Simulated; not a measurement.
# ZrO, PBE: a self-consistent calculation at fixed positions

Program: an electronic-structure code (development build), plane waves with its own PAW datasets. The cell is a known structure type with other elements put in, at an estimated volume. It was generated, and needn't be a real material.

## Input

Lengths are in Å, energies in eV and positions fractional. Keys for the starting density, mixing and convergence are left out.

```yaml
crystal:
  lattice:
    - [0.0, 2.364943, 2.364943]
    - [2.364943, 0.0, 2.364943]
    - [2.364943, 2.364943, 0.0]
  atoms:
    - { symbol: Zr, position: [0.0, 0.0, 0.0] }
    - { symbol: O, position: [0.5, 0.5, 0.5] }
kpoints:
  mp_grid: { grid: [7, 7, 7], shift: [0.0, 0.0, 0.0] }
magnetization:
  spin_polarized: false
scf:
  occupations: { method: fermi_dirac }
  lower_state_search: "off"
hamiltonian:
  pseudopotentials: { kind: paw }
  xc: pbe
basis:
  ecutwfc: 420
```

## Result

- Free energy: -4753.2666 eV per cell, -2376.6333 eV per atom (its zero depends on the PAW datasets)
- Energy extrapolated to zero smearing: -4753.2561 eV per cell
- Valence electrons: 18
- k-points at the start of the run: 20
- Spin: not polarised

Electrons near each atom are the smooth valence density's integral over a sphere (radii in Å: Zr 1.40, O 0.95). The spheres may overlap, only waves up to 11 Å⁻¹ are summed, and the values aren't ionic charges.

| Atom | Electrons |
|---|---|
| Zr 1 | 10.12 |
| O 2 | 5.67 |

Long-wave Fourier components of the smooth valence density, as its integral over the cell times exp(-iG·r), in electrons:

| h k l | d, Å | Re | Im |
|---|---|---|---|
| 0 1 0 | 2.731 | 1.14 | 0.00 |
| 1 0 0 | 2.731 | 1.14 | 0.00 |
| 1 1 1 | 2.731 | 1.14 | 0.00 |
| 0 0 1 | 2.731 | 1.14 | 0.00 |
| 0 1 1 | 2.365 | 7.92 | 0.00 |
| 1 0 1 | 2.365 | 7.92 | 0.00 |
| 1 1 0 | 2.365 | 7.92 | 0.00 |
| 1 -1 0 | 1.672 | 4.29 | 0.00 |
| 0 1 -1 | 1.672 | 4.29 | 0.00 |
| 1 0 -1 | 1.672 | 4.29 | 0.00 |
| 1 2 1 | 1.672 | 4.29 | 0.00 |
| 2 1 1 | 1.672 | 4.29 | 0.00 |
| 1 1 2 | 1.672 | 4.29 | 0.00 |
| 0 2 1 | 1.426 | -0.45 | 0.00 |

This state isn't known to be the ground state.
